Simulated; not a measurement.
# Ba2Hg4, a composed functional: a self-consistent calculation at fixed positions

Program: an electronic-structure code (development build), plane waves with its own PAW datasets. The cell is a known structure type with other elements put in, at an estimated volume. It was generated, and needn't be a real material.

## Input

Lengths are in Å, energies in eV and positions fractional. Keys for the starting density, mixing and convergence are left out.

```yaml
crystal:
  lattice:
    - [3.710492, 0.0, 0.0]
    - [-1.855246, 3.213384, 0.0]
    - [0.0, 0.0, 14.435038]
  atoms:
    - { symbol: Ba, position: [0.33333, 0.66667, 0.25] }
    - { symbol: Ba, position: [0.66666, 0.33333, 0.75] }
    - { symbol: Hg, position: [0.33333, 0.66667, 0.629] }
    - { symbol: Hg, position: [0.66666, 0.33333, 0.129] }
    - { symbol: Hg, position: [0.33333, 0.66667, 0.871] }
    - { symbol: Hg, position: [0.66667, 0.33334, 0.371] }
kpoints:
  mp_grid: { grid: [3, 3, 1], shift: [0, 0, 0] }
magnetization:
  spin_polarized: false
scf:
  occupations: { method: fermi_dirac }
hamiltonian:
  pseudopotentials: { kind: paw }
  xc: { exchange: pbe, correlation: pbe, exx: { coeff: 0.316 } }
basis:
  ecutwfc: 420
```

## Result

The hybrid ran on the mesh above. Its free energy and density were then corrected to a 6×6×2 mesh, by adding the change that a PBE run showed between the two meshes.

- Free energy: -67156.1475 eV per cell, -11192.6912 eV per atom (its zero depends on the PAW datasets)
- Valence electrons: 100
- k-points at the start of the run: 3
- Spin: not polarised

Electrons near each atom are the smooth valence density's integral over a sphere (radii in Å: Ba 1.40, Hg 1.40). The spheres may overlap, only waves up to 11 Å⁻¹ are summed, and the values aren't ionic charges.

| Atom | Electrons |
|---|---|
| Ba 1 | 7.83 |
| Ba 2 | 7.83 |
| Hg 3 | 18.79 |
| Hg 4 | 18.79 |
| Hg 5 | 18.79 |
| Hg 6 | 18.79 |

Long-wave Fourier components of the smooth valence density, as its integral over the cell times exp(-iG·r), in electrons:

| h k l | d, Å | Re | Im |
|---|---|---|---|
| 0 0 2 | 7.218 | -19.8 | 0.00 |
| 0 0 4 | 3.609 | -47.5 | 0.00 |
| 0 1 0 | 3.213 | -30.2 | 0.00 |
| 1 0 0 | 3.213 | -30.2 | 0.00 |
| 1 -1 0 | 3.213 | -30.2 | 0.00 |
| 0 1 1 | 3.137 | -26.3 | 0.00 |
| 0 1 -1 | 3.137 | 26.3 | 0.00 |
| 1 0 1 | 3.137 | 26.3 | 0.00 |
| 1 0 -1 | 3.137 | -26.3 | 0.00 |
| 1 -1 1 | 3.137 | -26.3 | 0.00 |
| 1 -1 -1 | 3.137 | 26.3 | 0.00 |
| 0 1 2 | 2.936 | 4.71 | 0.00 |
| 0 1 -2 | 2.936 | 4.71 | 0.00 |
| 1 0 2 | 2.936 | 4.71 | 0.00 |

This state isn't known to be the ground state.
